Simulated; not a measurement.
# Ba2CuBrO2, PBE: a self-consistent calculation at fixed positions

Program: an electronic-structure code (development build), plane waves with its own PAW datasets. The cell is disordered. It was generated, and needn't be a real material.

## Input

Lengths are in Å, energies in eV and positions fractional. Keys for the starting density, mixing and convergence are left out.

```yaml
crystal:
  lattice:
    - [5.989291, -0.715291, 0.97568]
    - [-0.153583, 4.741788, -0.90519]
    - [0.27514, -0.27643, 5.765122]
  atoms:
    - { symbol: Ba, position: [0.006205, 0.931963, 0.207318] }
    - { symbol: Ba, position: [0.465824, 0.446371, 0.928124] }
    - { symbol: Cu, position: [0.220419, 0.560482, 0.505413] }
    - { symbol: Br, position: [0.678024, 0.416087, 0.381662] }
    - { symbol: O, position: [0.484018, 0.019967, 0.198229] }
    - { symbol: O, position: [0.790291, 0.050299, 0.848849] }
kpoints:
  mp_grid: { grid: [3, 4, 3], shift: [0.0, 0.5, 0.0] }
magnetization:
  spin_polarized: false
scf:
  occupations: { method: fermi_dirac }
  lower_state_search: "off"
hamiltonian:
  pseudopotentials: { kind: paw }
  xc: pbe
basis:
  ecutwfc: 420
```

## Result

- Free energy: -22440.9876 eV per cell, -3740.1646 eV per atom (its zero depends on the PAW datasets)
- Energy extrapolated to zero smearing: -22440.8896 eV per cell
- Valence electrons: 58
- k-points at the start of the run: 18
- Spin: not polarised

Electrons near each atom are the smooth valence density's integral over a sphere (radii in Å: Ba 1.40, Cu 1.40, Br 1.40, O 0.95). The spheres may overlap, only waves up to 11 Å⁻¹ are summed, and the values aren't ionic charges.

| Atom | Electrons |
|---|---|
| Ba 1 | 7.36 |
| Ba 2 | 7.35 |
| Cu 3 | 18.12 |
| Br 4 | 6.10 |
| O 5 | 5.42 |
| O 6 | 5.35 |

Long-wave Fourier components of the smooth valence density, as its integral over the cell times exp(-iG·r), in electrons:

| h k l | d, Å | Re | Im |
|---|---|---|---|
| 1 0 0 | 5.919 | -3.25 | -8.97 |
| 0 0 1 | 5.526 | -8.38 | -7.39 |
| 0 1 0 | 4.652 | -9.36 | 1.96 |
| 1 0 1 | 4.454 | -7.30 | 14.7 |
| 0 1 -1 | 3.987 | 17.3 | -1.10 |
| 1 -1 0 | 3.920 | -4.75 | 10.7 |
| 1 -1 1 | 3.755 | 2.21 | -6.69 |
| 1 0 -1 | 3.723 | -4.05 | 14.3 |
| 1 1 0 | 3.442 | 11.3 | 21.2 |
| 0 1 1 | 3.245 | 19.5 | -10.6 |
| 1 1 -1 | 2.988 | 3.20 | -11.9 |
| 2 0 0 | 2.959 | -8.39 | -3.11 |
| 1 1 1 | 2.860 | -5.11 | -5.91 |
| 1 -1 -1 | 2.831 | 17.4 | -10.9 |

This state isn't known to be the ground state.
